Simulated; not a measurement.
# Ni2Cr4O8, PBEsol: a self-consistent calculation at fixed positions

Program: an electronic-structure code (development build), plane waves with its own PAW datasets. The cell matches entry 9012445 of the Crystallography Open Database, at 0.981 times its volume per atom.

## Input

Lengths are in Å, energies in eV and positions fractional. Keys for the starting density, mixing and convergence are left out.

```yaml
crystal:
  lattice:
    - [0.0, 4.12283039, 4.12283039]
    - [4.12283039, 0.0, 4.12283039]
    - [4.12283039, 4.12283039, 0.0]
  atoms:
    - { symbol: Ni, position: [0.0, 0.0, 0.0] }
    - { symbol: Ni, position: [0.25, 0.25, 0.25] }
    - { symbol: Cr, position: [0.625, 0.625, 0.625] }
    - { symbol: Cr, position: [0.125, 0.625, 0.625] }
    - { symbol: Cr, position: [0.625, 0.625, 0.125] }
    - { symbol: Cr, position: [0.625, 0.125, 0.625] }
    - { symbol: O, position: [0.385, 0.385, 0.385] }
    - { symbol: O, position: [0.405, 0.865, 0.865] }
    - { symbol: O, position: [0.385, 0.385, 0.845] }
    - { symbol: O, position: [0.865, 0.405, 0.865] }
    - { symbol: O, position: [0.845, 0.385, 0.385] }
    - { symbol: O, position: [0.865, 0.865, 0.865] }
    - { symbol: O, position: [0.385, 0.845, 0.385] }
    - { symbol: O, position: [0.865, 0.865, 0.405] }
kpoints:
  mp_grid: { grid: [4, 4, 4], shift: [0.0, 0.0, 0.0] }
magnetization:
  spin_polarized: false
scf:
  occupations: { method: fermi_dirac, width: 0.0161 }
  lower_state_search: "off"
hamiltonian:
  pseudopotentials: { kind: paw }
  xc: pbesol
basis:
  ecutwfc: 420
```

## Result

- Free energy: -29492.3544 eV per cell, -2106.5967 eV per atom (its zero depends on the PAW datasets)
- Energy extrapolated to zero smearing: -29492.3437 eV per cell
- Valence electrons: 140
- k-points at the start of the run: 8
- Spin: not polarised

Electrons near each atom are the smooth valence density's integral over a sphere (radii in Å: Ni 1.38, Cr 1.40, O 0.95). The spheres may overlap, only waves up to 11 Å⁻¹ are summed, and the values aren't ionic charges.

| Atom | Electrons |
|---|---|
| Ni 1 | 18.03 |
| Ni 2 | 18.03 |
| Cr 3 | 14.24 |
| Cr 4 | 14.24 |
| Cr 5 | 14.24 |
| Cr 6 | 14.24 |
| O 7 | 5.70 |
| O 8 | 5.70 |
| O 9 | 5.70 |
| O 10 | 5.70 |
| O 11 | 5.70 |
| O 12 | 5.70 |
| O 13 | 5.70 |
| O 14 | 5.70 |

Long-wave Fourier components of the smooth valence density, as its integral over the cell times exp(-iG·r), in electrons:

| h k l | d, Å | Re | Im |
|---|---|---|---|
| 0 0 1 | 4.761 | -3.37 | 3.37 |
| 0 1 0 | 4.761 | -3.37 | 3.37 |
| 1 0 0 | 4.761 | -3.37 | 3.37 |
| 1 1 1 | 4.761 | -3.37 | -3.37 |
| 0 1 -1 | 2.915 | 27.2 | 0.00 |
| 1 0 -1 | 2.915 | 27.2 | 0.00 |
| 1 1 2 | 2.915 | 27.2 | 0.00 |
| 1 2 1 | 2.915 | 27.2 | 0.00 |
| 1 -1 0 | 2.915 | 27.2 | 0.00 |
| 2 1 1 | 2.915 | 27.2 | 0.00 |
| 0 1 2 | 2.486 | 23.0 | 23.0 |
| 0 2 1 | 2.486 | 23.0 | 23.0 |
| 1 0 2 | 2.486 | 23.0 | 23.0 |
| 1 1 -1 | 2.486 | 23.0 | -23.0 |

This state isn't known to be the ground state.
